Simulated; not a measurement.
# Cu2F4, PBE0: a self-consistent calculation at fixed positions

Program: an electronic-structure code (development build), plane waves with its own PAW datasets. The cell matches entry 9009094 of the Crystallography Open Database, at 1.045 times its volume per atom.

## Input

Lengths are in Å, energies in eV and positions fractional. Keys for the starting density, mixing and convergence are left out.

```yaml
crystal:
  lattice:
    - [4.657505, 0.0, 0.0]
    - [0.0, 4.60677, 0.0]
    - [-0.391291, 0.0, 3.346027]
  atoms:
    - { symbol: Cu, position: [0.0, 0.0, 0.0], spin: 1.0 }
    - { symbol: Cu, position: [0.5, 0.5, 0.5], spin: -1.0 }
    - { symbol: F, position: [0.3, 0.3, 0.044], spin: 0.0 }
    - { symbol: F, position: [0.2, 0.8, 0.456], spin: 0.0 }
    - { symbol: F, position: [0.7, 0.7, 0.956], spin: 0.0 }
    - { symbol: F, position: [0.8, 0.2, 0.544], spin: 0.0 }
kpoints:
  mp_grid: { grid: [4, 4, 5], shift: [0, 0, 0] }
magnetization:
  spin_polarized: true
scf:
  occupations: { method: fermi_dirac }
hamiltonian:
  pseudopotentials: { kind: paw }
  xc: pbe0
basis:
  ecutwfc: 420
```

## Result

- Free energy: -16481.1051 eV per cell, -2746.8509 eV per atom (its zero depends on the PAW datasets)
- Energy extrapolated to zero smearing: -16481.1051 eV per cell
- Valence electrons: 66
- k-points at the start of the run: 42
- Spin: collinear
- Total spin moment of the cell: about 0.0 μB

Electrons near each atom are the smooth valence density's integral over a sphere (radii in Å: Cu 1.40, F 0.96). The spheres may overlap, only waves up to 11 Å⁻¹ are summed, and the values aren't ionic charges. The spin moments are the program's own, from other spheres that don't overlap.

| Atom | Electrons | Spin moment, μB |
|---|---|---|
| Cu 1 | 18.61 | 0.83 |
| Cu 2 | 18.61 | -0.83 |
| F 3 | 6.76 | 0.00 |
| F 4 | 6.76 | 0.00 |
| F 5 | 6.76 | 0.00 |
| F 6 | 6.76 | 0.00 |

Long-wave Fourier components of the smooth valence density, as its integral over the cell times exp(-iG·r), in electrons:

| h k l | d, Å | Re | Im |
|---|---|---|---|
| 1 1 0 | 3.264 | 31.8 | 0.00 |
| 1 -1 0 | 3.264 | 31.8 | 0.00 |
| 1 0 -1 | 2.874 | 27.3 | 0.00 |
| 0 1 1 | 2.707 | 21.2 | 0.00 |
| 0 1 -1 | 2.707 | 21.2 | 0.00 |
| 1 0 1 | 2.573 | 15.6 | 0.00 |
| 1 1 -1 | 2.439 | -18.2 | 0.00 |
| 1 -1 -1 | 2.439 | 18.2 | 0.00 |
| 2 0 0 | 2.313 | 10.3 | 0.00 |
| 0 2 0 | 2.303 | 10.3 | 0.00 |
| 1 1 1 | 2.246 | -14.2 | 0.00 |
| 1 -1 1 | 2.246 | 14.2 | 0.00 |
| 2 1 0 | 2.067 | 9.35 | 0.00 |
| 2 -1 0 | 2.067 | -9.35 | 0.00 |

This state isn't known to be the ground state.
